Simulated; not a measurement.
# Pd6Mn2, a composed functional: a self-consistent calculation at fixed positions

Program: an electronic-structure code (development build), plane waves with its own PAW datasets. The cell matches entry 1523902 of the Crystallography Open Database, at 1.019 times its volume per atom.

## Input

Lengths are in Å, energies in eV and positions fractional. Keys for the starting density, mixing and convergence are left out.

```yaml
crystal:
  lattice:
    - [-1.96886783, 1.96886783, 7.79697823]
    - [1.96886783, -1.96886783, 7.79697823]
    - [1.96886783, 1.96886783, -7.79697823]
  atoms:
    - { symbol: Pd, position: [0.75, 0.25, 0.5] }
    - { symbol: Pd, position: [0.25, 0.75, 0.5] }
    - { symbol: Pd, position: [0.5, 0.0, 0.5] }
    - { symbol: Pd, position: [0.0, 0.5, 0.5] }
    - { symbol: Pd, position: [0.3745, 0.3745, 0.0] }
    - { symbol: Pd, position: [0.6255, 0.6255, 0.0] }
    - { symbol: Mn, position: [0.12465, 0.12465, 0.0] }
    - { symbol: Mn, position: [0.87535, 0.87535, 0.0] }
kpoints:
  mp_grid: { grid: [5, 5, 6], shift: [0.5, 0.5, 0.5] }
magnetization:
  spin_polarized: false
scf:
  occupations: { method: fermi_dirac }
  lower_state_search: "off"
hamiltonian:
  pseudopotentials: { kind: paw }
  xc:
    exchange: { pbe: { weight: 1.0, kappa: 0.762, mu: 0.1673 } }
    correlation: lda
basis:
  ecutwfc: 420
```

## Result

- Free energy: -49715.9734 eV per cell, -6214.4967 eV per atom (its zero depends on the PAW datasets)
- Energy extrapolated to zero smearing: -49715.6680 eV per cell
- Valence electrons: 138
- k-points at the start of the run: 45
- Spin: not polarised

Electrons near each atom are the smooth valence density's integral over a sphere (radii in Å: Pd 1.40, Mn 1.40). The spheres may overlap, only waves up to 11 Å⁻¹ are summed, and the values aren't ionic charges.

| Atom | Electrons |
|---|---|
| Pd 1 | 17.34 |
| Pd 2 | 17.34 |
| Pd 3 | 17.34 |
| Pd 4 | 17.34 |
| Pd 5 | 17.35 |
| Pd 6 | 17.35 |
| Mn 7 | 14.29 |
| Mn 8 | 14.29 |

Long-wave Fourier components of the smooth valence density, as its integral over the cell times exp(-iG·r), in electrons:

| h k l | d, Å | Re | Im |
|---|---|---|---|
| 1 1 -1 | 7.797 | -0.09 | 0.00 |
| 2 2 -2 | 3.898 | 3.82 | 0.00 |
| 1 0 -1 | 3.818 | -2.55 | 0.00 |
| 0 1 0 | 3.818 | -2.55 | 0.00 |
| 0 1 -1 | 3.818 | -2.55 | 0.00 |
| 1 0 0 | 3.818 | -2.55 | 0.00 |
| 2 1 -2 | 3.139 | 2.23 | 0.00 |
| 1 2 -2 | 3.139 | 2.23 | 0.00 |
| 1 2 -1 | 3.139 | 2.23 | 0.00 |
| 2 1 -1 | 3.139 | 2.23 | 0.00 |
| 0 0 1 | 2.784 | -2.10 | 0.00 |
| 1 -1 0 | 2.784 | -2.10 | 0.00 |
| 0 2 -1 | 2.622 | -0.05 | 0.00 |
| 1 1 -2 | 2.622 | -0.05 | 0.00 |

This state isn't known to be the ground state.
